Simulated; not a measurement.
# YbSi2Mn2, HSE06: a self-consistent calculation at fixed positions

Program: an electronic-structure code (development build), plane waves with its own PAW datasets. The cell is a known structure type with other elements put in, then strained and with its atoms displaced. It was generated, and needn't be a real material.

## Input

Lengths are in Å, energies in eV and positions fractional. Keys for the starting density, mixing and convergence are left out.

```yaml
crystal:
  lattice:
    - [-0.016838, 3.833205, 0.003943]
    - [3.844075, -0.016838, 0.015275]
    - [1.893251, 1.902927, -5.282715]
  atoms:
    - { symbol: Yb, position: [0.979316, 0.022614, 0.007354], spin: 1.0 }
    - { symbol: Si, position: [0.384297, 0.353568, 0.252657] }
    - { symbol: Si, position: [0.618898, 0.628044, 0.733941] }
    - { symbol: Mn, position: [0.750185, 0.224899, 0.50954], spin: -4.5 }
    - { symbol: Mn, position: [0.235513, 0.760477, 0.499616], spin: 4.5 }
kpoints:
  mp_grid: { grid: [5, 5, 4], shift: [0, 0, 0] }
magnetization:
  spin_polarized: true
scf:
  occupations: { method: fermi_dirac }
hamiltonian:
  pseudopotentials: { kind: paw }
  xc: hse06
basis:
  ecutwfc: 420
```

## Result

- Free energy: -22862.8993 eV per cell, -4572.5799 eV per atom (its zero depends on the PAW datasets)
- Energy extrapolated to zero smearing: -22862.8741 eV per cell
- Valence electrons: 62
- k-points at the start of the run: 51
- Spin: collinear
- Total spin moment of the cell: about 0.1 μB

Electrons near each atom are the smooth valence density's integral over a sphere (radii in Å: Yb 1.40, Si 1.40, Mn 1.40). The spheres may overlap, only waves up to 11 Å⁻¹ are summed, and the values aren't ionic charges. The spin moments are the program's own, from other spheres that don't overlap.

| Atom | Electrons | Spin moment, μB |
|---|---|---|
| Yb 1 | 22.20 | 0.00 |
| Si 2 | 3.86 | 0.00 |
| Si 3 | 3.98 | 0.00 |
| Mn 4 | 14.96 | -3.17 |
| Mn 5 | 14.96 | 3.19 |

Long-wave Fourier components of the smooth valence density, as its integral over the cell times exp(-iG·r), in electrons:

| h k l | d, Å | Re | Im |
|---|---|---|---|
| 0 0 1 | 5.292 | -5.82 | -0.22 |
| 0 1 0 | 3.622 | 18.4 | -2.61 |
| 1 0 0 | 3.606 | 16.6 | 2.45 |
| 0 1 1 | 3.604 | 13.6 | -3.71 |
| 1 0 1 | 3.602 | 14.2 | 1.43 |
| 1 -1 0 | 2.726 | -2.71 | 4.08 |
| 1 1 1 | 2.702 | -2.37 | -1.96 |
| 0 0 2 | 2.646 | 32.6 | -2.65 |
| 0 1 -1 | 2.609 | 13.5 | -1.63 |
| 1 0 -1 | 2.599 | 15.6 | 2.57 |
| 1 0 2 | 2.593 | 18.2 | 0.63 |
| 0 1 2 | 2.589 | 16.6 | -3.35 |
| 1 -1 1 | 2.428 | 31.2 | 2.69 |
| 1 -1 -1 | 2.420 | 31.2 | 4.94 |

This state isn't known to be the ground state.
